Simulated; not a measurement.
# AuCd, a composed functional: a self-consistent calculation at fixed positions

Program: an electronic-structure code (development build), plane waves with its own PAW datasets. The cell is a known structure type with other elements put in, then strained and with its atoms displaced. It was generated, and needn't be a real material.

## Input

Lengths are in Å, energies in eV and positions fractional. Keys for the starting density, mixing and convergence are left out.

```yaml
crystal:
  lattice:
    - [3.568738, 0.004321, 0.008999]
    - [0.004321, 3.543143, 0.002792]
    - [0.008999, 0.002792, 3.582747]
  atoms:
    - { symbol: Au, position: [0.509724, 0.448365, 0.504497] }
    - { symbol: Cd, position: [0.011796, 0.966115, 0.989421] }
kpoints:
  mp_grid: { grid: [5, 5, 5], shift: [0.0, 0.5, 0.0] }
magnetization:
  spin_polarized: false
scf:
  occupations: { method: fermi_dirac }
  lower_state_search: "off"
hamiltonian:
  pseudopotentials: { kind: paw }
  xc: { exchange: rpbe, correlation: pbe }
basis:
  ecutwfc: 420
```

## Result

- Free energy: -21426.4061 eV per cell, -10713.2030 eV per atom (its zero depends on the PAW datasets)
- Energy extrapolated to zero smearing: -21426.3901 eV per cell
- Valence electrons: 39
- k-points at the start of the run: 63
- Spin: not polarised

Electrons near each atom are the smooth valence density's integral over a sphere (radii in Å: Au 1.40, Cd 1.40). The spheres may overlap, only waves up to 11 Å⁻¹ are summed, and the values aren't ionic charges.

| Atom | Electrons |
|---|---|
| Au 1 | 17.67 |
| Cd 2 | 18.57 |

Long-wave Fourier components of the smooth valence density, as its integral over the cell times exp(-iG·r), in electrons:

| h k l | d, Å | Re | Im |
|---|---|---|---|
| 0 0 1 | 3.583 | 1.45 | 1.38 |
| 1 0 0 | 3.569 | 1.46 | -0.28 |
| 0 1 0 | 3.543 | 1.86 | -1.12 |
| 1 0 1 | 2.535 | 21.6 | -0.97 |
| 1 0 -1 | 2.522 | 21.4 | -1.97 |
| 0 1 1 | 2.521 | 20.7 | 6.10 |
| 1 1 0 | 2.517 | 21.1 | 4.17 |
| 0 1 -1 | 2.517 | 20.8 | 5.09 |
| 1 -1 0 | 2.511 | 20.3 | -6.98 |
| 1 1 1 | 2.064 | 2.20 | 0.23 |
| 1 -1 1 | 2.059 | 2.60 | 0.88 |
| 1 1 -1 | 2.055 | 2.49 | -1.43 |
| 1 -1 -1 | 2.054 | 2.08 | -0.74 |
| 0 0 2 | 1.791 | 13.7 | 0.73 |

This state isn't known to be the ground state.
